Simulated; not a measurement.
# CsFe2PSb, PBE: a self-consistent calculation at fixed positions

Program: an electronic-structure code (development build), plane waves with its own PAW datasets. The cell is a crystal's, with a point defect. It was generated, and needn't be a real material.

## Input

Lengths are in Å, energies in eV and positions fractional. Keys for the starting density, mixing and convergence are left out.

```yaml
crystal:
  lattice:
    - [0.00323, 4.04029, -0.0797]
    - [3.776981, 0.00323, -0.029886]
    - [1.944535, 2.166913, -7.393019]
  atoms:
    - { symbol: Cs, position: [0.982046, 0.942767, 0.031948] }
    - { symbol: Fe, position: [0.751365, 0.277577, 0.475556] }
    - { symbol: Fe, position: [0.189203, 0.766038, 0.522651] }
    - { symbol: P, position: [0.387091, 0.394662, 0.280326] }
    - { symbol: Sb, position: [0.702281, 0.6274, 0.7358] }
kpoints:
  mp_grid: { grid: [5, 5, 3], shift: [0.0, 0.5, 0.5] }
magnetization:
  spin_polarized: false
scf:
  occupations: { method: fermi_dirac }
  lower_state_search: "off"
hamiltonian:
  pseudopotentials: { kind: paw }
  xc: pbe
basis:
  ecutwfc: 420
```

## Result

- Free energy: -21869.8335 eV per cell, -4373.9667 eV per atom (its zero depends on the PAW datasets)
- Energy extrapolated to zero smearing: -21869.7105 eV per cell
- Valence electrons: 61
- k-points at the start of the run: 38
- Spin: not polarised

Electrons near each atom are the smooth valence density's integral over a sphere (radii in Å: Cs 1.40, Fe 1.40, P 1.39, Sb 1.40). The spheres may overlap, only waves up to 11 Å⁻¹ are summed, and the values aren't ionic charges.

| Atom | Electrons |
|---|---|
| Cs 1 | 6.77 |
| Fe 2 | 15.51 |
| Fe 3 | 15.80 |
| P 4 | 4.42 |
| Sb 5 | 13.41 |

Long-wave Fourier components of the smooth valence density, as its integral over the cell times exp(-iG·r), in electrons:

| h k l | d, Å | Re | Im |
|---|---|---|---|
| 0 0 1 | 7.333 | -24.6 | 7.65 |
| 1 0 1 | 3.933 | -7.99 | -2.31 |
| 1 0 0 | 3.854 | 4.20 | 9.78 |
| 0 1 1 | 3.671 | -6.57 | -4.55 |
| 0 0 2 | 3.667 | 15.5 | -2.29 |
| 0 1 0 | 3.644 | -6.18 | 7.44 |
| 1 0 2 | 3.175 | 6.99 | -9.02 |
| 1 0 -1 | 3.055 | 5.35 | 0.21 |
| 0 1 2 | 3.011 | 17.7 | -5.55 |
| 0 1 -1 | 2.967 | 14.7 | 5.33 |
| 1 1 1 | 2.760 | -10.3 | -4.47 |
| 1 -1 0 | 2.757 | -9.05 | -11.1 |
| 1 1 2 | 2.616 | 24.9 | 7.90 |
| 1 -1 1 | 2.594 | 24.4 | 11.9 |

This state isn't known to be the ground state.
